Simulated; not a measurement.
# Cu2SrS2, PBE: a self-consistent calculation at fixed positions

Program: an electronic-structure code (development build), plane waves with its own PAW datasets. The cell is a known structure type with other elements put in, at an estimated volume. It was generated, and needn't be a real material.

## Input

Lengths are in Å, energies in eV and positions fractional. Keys for the starting density, mixing and convergence are left out.

```yaml
crystal:
  lattice:
    - [2.03782357, 3.52961364, 0.0]
    - [-2.03782357, 3.52961364, 0.0]
    - [0.0, 0.0, 6.74757526]
  atoms:
    - { symbol: Cu, position: [0.3333, 0.3334, 0.37649] }
    - { symbol: Cu, position: [0.6667, 0.6666, 0.62351] }
    - { symbol: Sr, position: [0.0, 0.0, 0.0] }
    - { symbol: S, position: [0.3333, 0.3334, 0.7463] }
    - { symbol: S, position: [0.6667, 0.6666, 0.2537] }
kpoints:
  mp_grid: { grid: [5, 5, 3], shift: [0.0, 0.0, 0.0] }
magnetization:
  spin_polarized: false
scf:
  occupations: { method: cold, width: 0.1349 }
  lower_state_search: "off"
hamiltonian:
  pseudopotentials: { kind: paw }
  xc: pbe
basis:
  ecutwfc: 420
```

## Result

- Free energy: -18603.1223 eV per cell, -3720.6245 eV per atom (its zero depends on the PAW datasets)
- Energy extrapolated to zero smearing: -18603.1223 eV per cell
- Valence electrons: 60
- k-points at the start of the run: 24
- Spin: not polarised

Electrons near each atom are the smooth valence density's integral over a sphere (radii in Å: Cu 1.40, Sr 1.40, S 1.32). The spheres may overlap, only waves up to 11 Å⁻¹ are summed, and the values aren't ionic charges.

| Atom | Electrons |
|---|---|
| Cu 1 | 18.37 |
| Cu 2 | 18.37 |
| Sr 3 | 8.09 |
| S 4 | 5.43 |
| S 5 | 5.43 |

Long-wave Fourier components of the smooth valence density, as its integral over the cell times exp(-iG·r), in electrons:

| h k l | d, Å | Re | Im |
|---|---|---|---|
| 0 0 1 | 6.748 | -17.5 | 0.00 |
| 0 1 0 | 3.530 | -13.4 | 0.00 |
| 1 0 0 | 3.530 | -13.4 | 0.00 |
| 1 1 0 | 3.530 | -13.4 | 0.00 |
| 0 0 2 | 3.374 | -0.51 | 0.00 |
| 0 1 1 | 3.128 | 2.39 | 0.00 |
| 0 1 -1 | 3.128 | 28.6 | 0.00 |
| 1 0 1 | 3.128 | 2.37 | 0.00 |
| 1 0 -1 | 3.128 | 28.6 | 0.00 |
| 1 1 1 | 3.128 | 28.6 | 0.00 |
| 1 1 -1 | 3.128 | 2.37 | 0.00 |
| 0 1 2 | 2.439 | 27.5 | 0.00 |
| 0 1 -2 | 2.439 | -17.7 | 0.00 |
| 1 0 2 | 2.439 | 27.6 | 0.00 |

This state isn't known to be the ground state.
